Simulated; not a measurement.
# YBr6LiCs2, PBE: a self-consistent calculation at fixed positions

Program: an electronic-structure code (development build), plane waves with its own PAW datasets. The cell is a known structure type with other elements put in, at an estimated volume. It was generated, and needn't be a real material.

## Input

Lengths are in Å, energies in eV and positions fractional. Keys for the starting density, mixing and convergence are left out.

```yaml
crystal:
  lattice:
    - [0.0, 5.361314, 5.361314]
    - [5.361314, 0.0, 5.361314]
    - [5.361314, 5.361314, 0.0]
  atoms:
    - { symbol: "Y", position: [0.0, 0.0, 0.0] }
    - { symbol: Br, position: [0.74954, 0.25046, 0.25046] }
    - { symbol: Br, position: [0.25046, 0.74954, 0.25046] }
    - { symbol: Br, position: [0.25046, 0.74954, 0.74954] }
    - { symbol: Br, position: [0.74954, 0.25046, 0.74954] }
    - { symbol: Br, position: [0.25046, 0.25046, 0.74954] }
    - { symbol: Br, position: [0.74954, 0.74954, 0.25046] }
    - { symbol: Li, position: [0.5, 0.5, 0.5] }
    - { symbol: Cs, position: [0.25, 0.25, 0.25] }
    - { symbol: Cs, position: [0.75, 0.75, 0.75] }
kpoints:
  mp_grid: { grid: [3, 3, 3], shift: [0.0, 0.0, 0.0] }
magnetization:
  spin_polarized: false
scf:
  occupations: { method: fermi_dirac, width: 0.0937 }
  lower_state_search: "off"
hamiltonian:
  pseudopotentials: { kind: paw }
  xc: pbe
basis:
  ecutwfc: 420
```

## Result

- Free energy: -32111.9798 eV per cell, -3211.1980 eV per atom (its zero depends on the PAW datasets)
- Energy extrapolated to zero smearing: -32111.9798 eV per cell
- Valence electrons: 74
- k-points at the start of the run: 4
- Spin: not polarised

Electrons near each atom are the smooth valence density's integral over a sphere (radii in Å: Y 1.40, Br 1.40, Li 1.40, Cs 1.40). The spheres may overlap, only waves up to 11 Å⁻¹ are summed, and the values aren't ionic charges.

| Atom | Electrons |
|---|---|
| Y 1 | 8.97 |
| Br 2 | 6.16 |
| Br 3 | 6.16 |
| Br 4 | 6.16 |
| Br 5 | 6.16 |
| Br 6 | 6.16 |
| Br 7 | 6.16 |
| Li 8 | 2.61 |
| Cs 9 | 6.69 |
| Cs 10 | 6.69 |

Long-wave Fourier components of the smooth valence density, as the integral over the cell of the density times exp(-iG·r), in electrons:

| h k l | d, Å | Re | Im |
|---|---|---|---|
| 0 0 1 | 6.191 | 6.21 | 0.00 |
| 0 1 0 | 6.191 | 6.21 | 0.00 |
| 1 0 0 | 6.191 | 6.21 | 0.00 |
| 1 1 1 | 6.191 | 6.21 | 0.00 |
| 0 1 1 | 5.361 | 9.11 | 0.00 |
| 1 0 1 | 5.361 | 9.11 | 0.00 |
| 1 1 0 | 5.361 | 9.11 | 0.00 |
| 0 1 -1 | 3.791 | 9.08 | 0.00 |
| 1 0 -1 | 3.791 | 9.08 | 0.00 |
| 1 1 2 | 3.791 | 9.08 | 0.00 |
| 1 2 1 | 3.791 | 9.08 | 0.00 |
| 1 -1 0 | 3.791 | 9.08 | 0.00 |
| 2 1 1 | 3.791 | 9.08 | 0.00 |
| 0 1 2 | 3.233 | 3.80 | 0.00 |

This state isn't known to be the ground state.
